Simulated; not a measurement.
# I2Sb2Se4NbMn, PBE: a self-consistent calculation at fixed positions

Program: an electronic-structure code (development build), plane waves with its own PAW datasets. The cell is a crystal's, with a point defect. It was generated, and needn't be a real material.

## Input

Lengths are in Å, energies in eV and positions fractional. Keys for the starting density, mixing and convergence are left out.

```yaml
crystal:
  lattice:
    - [-0.010117, 3.934982, -0.077615]
    - [6.892328, -1.984185, -0.347281]
    - [0.81733, 0.193723, -9.58351]
  atoms:
    - { symbol: I, position: [0.376489, 0.72131, 0.926116] }
    - { symbol: I, position: [0.646562, 0.285499, 0.077133] }
    - { symbol: Sb, position: [0.312037, 0.593478, 0.330119] }
    - { symbol: Sb, position: [0.702883, 0.399629, 0.696806] }
    - { symbol: Se, position: [0.040022, 0.13376, 0.738919] }
    - { symbol: Se, position: [0.914982, 0.853902, 0.255583] }
    - { symbol: Se, position: [0.327518, 0.734913, 0.559953] }
    - { symbol: Se, position: [0.636293, 0.270848, 0.447117] }
    - { symbol: Nb, position: [0.023796, 9.2e-05, 0.502551], spin: 1.0 }
    - { symbol: Mn, position: [0.981893, 0.002159, 0.986998], spin: -4.5 }
kpoints:
  mp_grid: { grid: [5, 3, 2], shift: [0.0, 0.5, 0.0] }
magnetization:
  spin_polarized: true
scf:
  occupations: { method: fermi_dirac, width: 0.0664 }
hamiltonian:
  pseudopotentials: { kind: paw }
  xc: pbe
basis:
  ecutwfc: 420
```

## Result

- Free energy: -58324.1744 eV per cell, -5832.4174 eV per atom (its zero depends on the PAW datasets)
- Energy extrapolated to zero smearing: -58324.1503 eV per cell
- Valence electrons: 156
- k-points at the start of the run: 16
- Spin: collinear
- Total spin moment of the cell: about -2.4 μB

Electrons near each atom are the smooth valence density's integral over a sphere (radii in Å: I 1.40, Sb 1.40, Se 1.40, Nb 1.40, Mn 1.40). The spheres may overlap, only waves up to 11 Å⁻¹ are summed, and the values aren't ionic charges. The spin moments are the program's own, from other spheres that don't overlap.

| Atom | Electrons | Spin moment, μB |
|---|---|---|
| I 1 | 15.11 | -0.07 |
| I 2 | 15.09 | -0.07 |
| Sb 3 | 13.03 | 0.05 |
| Sb 4 | 12.98 | 0.08 |
| Se 5 | 15.20 | -0.02 |
| Se 6 | 15.10 | -0.01 |
| Se 7 | 15.16 | -0.01 |
| Se 8 | 15.09 | -0.02 |
| Nb 9 | 11.31 | 1.20 |
| Mn 10 | 14.00 | -4.04 |

Long-wave Fourier components of the smooth valence density, as its integral over the cell times exp(-iG·r), in electrons:

| h k l | d, Å | Re | Im |
|---|---|---|---|
| 0 0 1 | 9.517 | -10.8 | 2.62 |
| 0 1 0 | 6.829 | 12.7 | 0.26 |
| 0 1 1 | 5.960 | 20.0 | 1.76 |
| 0 1 -1 | 5.212 | -4.02 | -2.38 |
| 0 0 2 | 4.758 | 16.2 | 2.20 |
| 0 1 2 | 4.191 | -3.57 | -0.19 |
| 1 -1 0 | 3.789 | 3.12 | 1.10 |
| 1 0 0 | 3.769 | 5.75 | 3.15 |
| 0 1 -2 | 3.669 | 23.7 | 1.44 |
| 1 0 1 | 3.602 | 10.6 | 9.03 |
| 1 -1 -1 | 3.520 | 16.1 | 5.79 |
| 1 -1 1 | 3.520 | 1.19 | 1.78 |
| 1 0 -1 | 3.415 | -2.43 | 3.01 |
| 0 2 0 | 3.415 | -22.5 | 1.36 |

This state isn't known to be the ground state.
